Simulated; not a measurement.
# Pb2Sb2N4Cl2, PBE: a self-consistent calculation at fixed positions

Program: an electronic-structure code (development build), plane waves with its own PAW datasets. The cell is a known structure type with other elements put in, at an estimated volume. It was generated, and needn't be a real material.

## Input

Lengths are in Å, energies in eV and positions fractional. Keys for the starting density, mixing and convergence are left out.

```yaml
crystal:
  lattice:
    - [5.631692, 0.0, 0.0]
    - [2.815846, -6.153852, 0.0]
    - [0.0, 0.0, -5.475898]
  atoms:
    - { symbol: Pb, position: [0.3812, 0.2376, 0.75] }
    - { symbol: Pb, position: [0.6188, 0.7624, 0.25] }
    - { symbol: Sb, position: [0.0795, 0.841, 0.75] }
    - { symbol: Sb, position: [0.9205, 0.159, 0.25] }
    - { symbol: "N", position: [0.2183, 0.0, 0.0] }
    - { symbol: "N", position: [0.7817, 0.0, 0.5] }
    - { symbol: "N", position: [0.7817, 0.0, 0.0] }
    - { symbol: "N", position: [0.2183, 0.0, 0.5] }
    - { symbol: Cl, position: [0.7458, 0.5084, 0.75] }
    - { symbol: Cl, position: [0.2542, 0.4916, 0.25] }
kpoints:
  mp_grid: { grid: [4, 3, 4], shift: [0.5, 0.5, 0.0] }
magnetization:
  spin_polarized: false
scf:
  occupations: { method: cold, width: 0.1951 }
  lower_state_search: "off"
hamiltonian:
  pseudopotentials: { kind: paw }
  xc: pbe
basis:
  ecutwfc: 420
```

## Result

- Free energy: -40472.5805 eV per cell, -4047.2581 eV per atom (its zero depends on the PAW datasets)
- Energy extrapolated to zero smearing: -40472.5860 eV per cell
- Valence electrons: 92
- k-points at the start of the run: 18
- Spin: not polarised

Electrons near each atom are the smooth valence density's integral over a sphere (radii in Å: Pb 1.40, Sb 1.40, N 1.02, Cl 1.28). The spheres may overlap, only waves up to 11 Å⁻¹ are summed, and the values aren't ionic charges.

| Atom | Electrons |
|---|---|
| Pb 1 | 11.82 |
| Pb 2 | 11.82 |
| Sb 3 | 13.41 |
| Sb 4 | 13.41 |
| N 5 | 4.76 |
| N 6 | 4.76 |
| N 7 | 4.76 |
| N 8 | 4.76 |
| Cl 9 | 6.17 |
| Cl 10 | 6.17 |

Long-wave Fourier components of the smooth valence density, as its integral over the cell times exp(-iG·r), in electrons:

| h k l | d, Å | Re | Im |
|---|---|---|---|
| 0 1 0 | 6.154 | 22.0 | 0.00 |
| 1 0 0 | 5.121 | 8.32 | 0.00 |
| 1 1 0 | 5.121 | 8.32 | 0.00 |
| 0 1 1 | 4.091 | 0.46 | 0.00 |
| 0 1 -1 | 4.091 | -0.46 | 0.00 |
| 1 0 1 | 3.740 | 13.0 | 0.00 |
| 1 0 -1 | 3.740 | -13.0 | 0.00 |
| 1 1 1 | 3.740 | -13.0 | 0.00 |
| 1 1 -1 | 3.740 | 13.0 | 0.00 |
| 1 2 0 | 3.316 | 15.0 | 0.00 |
| 1 -1 0 | 3.316 | 15.0 | 0.00 |
| 0 2 0 | 3.077 | -1.41 | 0.00 |
| 1 2 1 | 2.837 | -34.2 | 0.00 |
| 1 2 -1 | 2.837 | 34.2 | 0.00 |

This state isn't known to be the ground state.
